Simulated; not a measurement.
# LaRu2Si2, a composed functional: a self-consistent calculation at fixed positions

Program: an electronic-structure code (development build), plane waves with its own PAW datasets. The cell is a crystal's, with a point defect. It was generated, and needn't be a real material.

## Input

Lengths are in Å, energies in eV and positions fractional. Keys for the starting density, mixing and convergence are left out.

```yaml
crystal:
  lattice:
    - [0.008889, 4.142193, 0.002949]
    - [4.147299, 0.008889, -0.020448]
    - [2.102204, 2.072064, -4.913698]
  atoms:
    - { symbol: La, position: [0.969366, 0.990873, 0.989207] }
    - { symbol: Ru, position: [0.755455, 0.236546, 0.496081] }
    - { symbol: Si, position: [0.265051, 0.751602, 0.522737] }
    - { symbol: Si, position: [0.389172, 0.340984, 0.258363] }
    - { symbol: Ru, position: [0.611589, 0.634236, 0.719534] }
kpoints:
  mp_grid: { grid: [5, 5, 4], shift: [0.0, 0.0, 0.0] }
magnetization:
  spin_polarized: false
scf:
  occupations: { method: fermi_dirac }
  lower_state_search: "off"
hamiltonian:
  pseudopotentials: { kind: paw }
  xc: { exchange: r2scan, correlation: pbe }
basis:
  ecutwfc: 500
```

## Result

- Free energy: -19323.1315 eV per cell, -3864.6263 eV per atom (its zero depends on the PAW datasets)
- Energy extrapolated to zero smearing: -19323.0626 eV per cell
- Valence electrons: 51
- k-points at the start of the run: 51
- Spin: not polarised

Electrons near each atom are the smooth valence density's integral over a sphere (radii in Å: La 1.40, Ru 1.40, Si 1.40). The spheres may overlap, only waves up to 11 Å⁻¹ are summed, and the values aren't ionic charges.

| Atom | Electrons |
|---|---|
| La 1 | 8.31 |
| Ru 2 | 15.67 |
| Si 3 | 4.21 |
| Si 4 | 3.88 |
| Ru 5 | 15.87 |

Long-wave Fourier components of the smooth valence density, as its integral over the cell times exp(-iG·r), in electrons:

| h k l | d, Å | Re | Im |
|---|---|---|---|
| 0 0 1 | 4.905 | -11.0 | 10.9 |
| 0 1 1 | 3.833 | -4.58 | 2.24 |
| 1 0 0 | 3.818 | -4.57 | 17.2 |
| 1 0 1 | 3.814 | -0.92 | -17.0 |
| 0 1 0 | 3.806 | -2.14 | -2.27 |
| 1 1 1 | 2.937 | 3.45 | 2.93 |
| 1 -1 0 | 2.924 | 3.66 | 2.78 |
| 0 1 2 | 2.580 | 12.1 | -10.2 |
| 1 0 -1 | 2.568 | 9.22 | -2.53 |
| 1 0 2 | 2.565 | 10.7 | 6.44 |
| 0 1 -1 | 2.555 | 10.1 | 11.5 |
| 1 1 2 | 2.526 | 7.91 | 8.45 |
| 1 -1 -1 | 2.521 | 11.1 | -8.44 |
| 1 1 0 | 2.513 | 11.4 | -6.47 |

This state isn't known to be the ground state.
